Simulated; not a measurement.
# AgO2Fe, PBE +U: a self-consistent calculation at fixed positions

Program: an electronic-structure code (development build), plane waves with its own PAW datasets. The cell is strained, with displaced atoms. It was generated, and needn't be a real material.

## Input

Lengths are in Å, energies in eV and positions fractional. Keys for the starting density, mixing and convergence are left out.

```yaml
crystal:
  lattice:
    - [3.07545, -0.069173, -0.00177]
    - [-1.59763, 2.732223, -0.034004]
    - [-1.561302, 0.851652, 6.202132]
  atoms:
    - { symbol: Ag, position: [0.030258, 0.010375, 0.011016] }
    - { symbol: O, position: [0.149531, 0.865983, 0.330246] }
    - { symbol: O, position: [0.904016, 0.102813, 0.681169] }
    - { symbol: Fe, position: [0.417332, 0.460558, 0.494695] }
kpoints:
  mp_grid: { grid: [7, 7, 3], shift: [0.0, 0.5, 0.5] }
magnetization:
  spin_polarized: true
scf:
  occupations: { method: fermi_dirac, width: 0.1017 }
hamiltonian:
  pseudopotentials: { kind: paw }
  xc: pbe
  hubbard:
    projectors: all-electron-ortho-atomic
    sites: [{ species: Fe, l: d, u_eff: 6.3 }]
basis:
  ecutwfc: 420
```

## Result

- Free energy: -13201.4409 eV per cell, -3300.3602 eV per atom (its zero depends on the PAW datasets)
- Energy extrapolated to zero smearing: -13201.4406 eV per cell
- Valence electrons: 47
- k-points at the start of the run: 74
- Spin: collinear
- Total spin moment of the cell: about 5.0 μB

Electrons near each atom are the smooth valence density's integral over a sphere (radii in Å: Ag 1.40, O 0.95, Fe 1.40). The spheres may overlap, only waves up to 11 Å⁻¹ are summed, and the values aren't ionic charges. The spin moments are the program's own, from other spheres that don't overlap.

| Atom | Electrons | Spin moment, μB |
|---|---|---|
| Ag 1 | 18.22 | 0.04 |
| O 2 | 5.75 | 0.24 |
| O 3 | 5.68 | 0.28 |
| Fe 4 | 15.63 | 3.82 |

Eigenvalues of the Hubbard occupation matrices (spin up; spin down):

- Fe 4 3d: 0.99 0.99 1.00 1.00 1.00; 0.06 0.08 0.10 0.26 0.30

Long-wave Fourier components of the smooth valence density, as its integral over the cell times exp(-iG·r), in electrons:

| h k l | d, Å | Re | Im |
|---|---|---|---|
| 0 0 1 | 6.211 | -2.43 | -1.45 |
| 0 0 2 | 3.106 | 18.8 | -0.67 |
| 1 -1 -1 | 2.690 | 8.39 | -4.75 |
| 0 1 0 | 2.677 | 7.44 | -2.69 |
| 1 -1 0 | 2.621 | 21.5 | 1.21 |
| 1 0 0 | 2.589 | 7.78 | -8.14 |
| 0 1 1 | 2.571 | 22.9 | 1.45 |
| 1 0 -1 | 2.531 | 22.0 | 3.07 |
| 0 1 -1 | 2.360 | 12.7 | 1.16 |
| 1 -1 -2 | 2.339 | 13.4 | 3.29 |
| 1 0 1 | 2.269 | 10.8 | 3.74 |
| 1 -1 1 | 2.211 | -5.30 | -2.70 |
| 1 0 -2 | 2.158 | -5.30 | -3.73 |
| 0 1 2 | 2.157 | -5.96 | -4.82 |

This state isn't known to be the ground state.
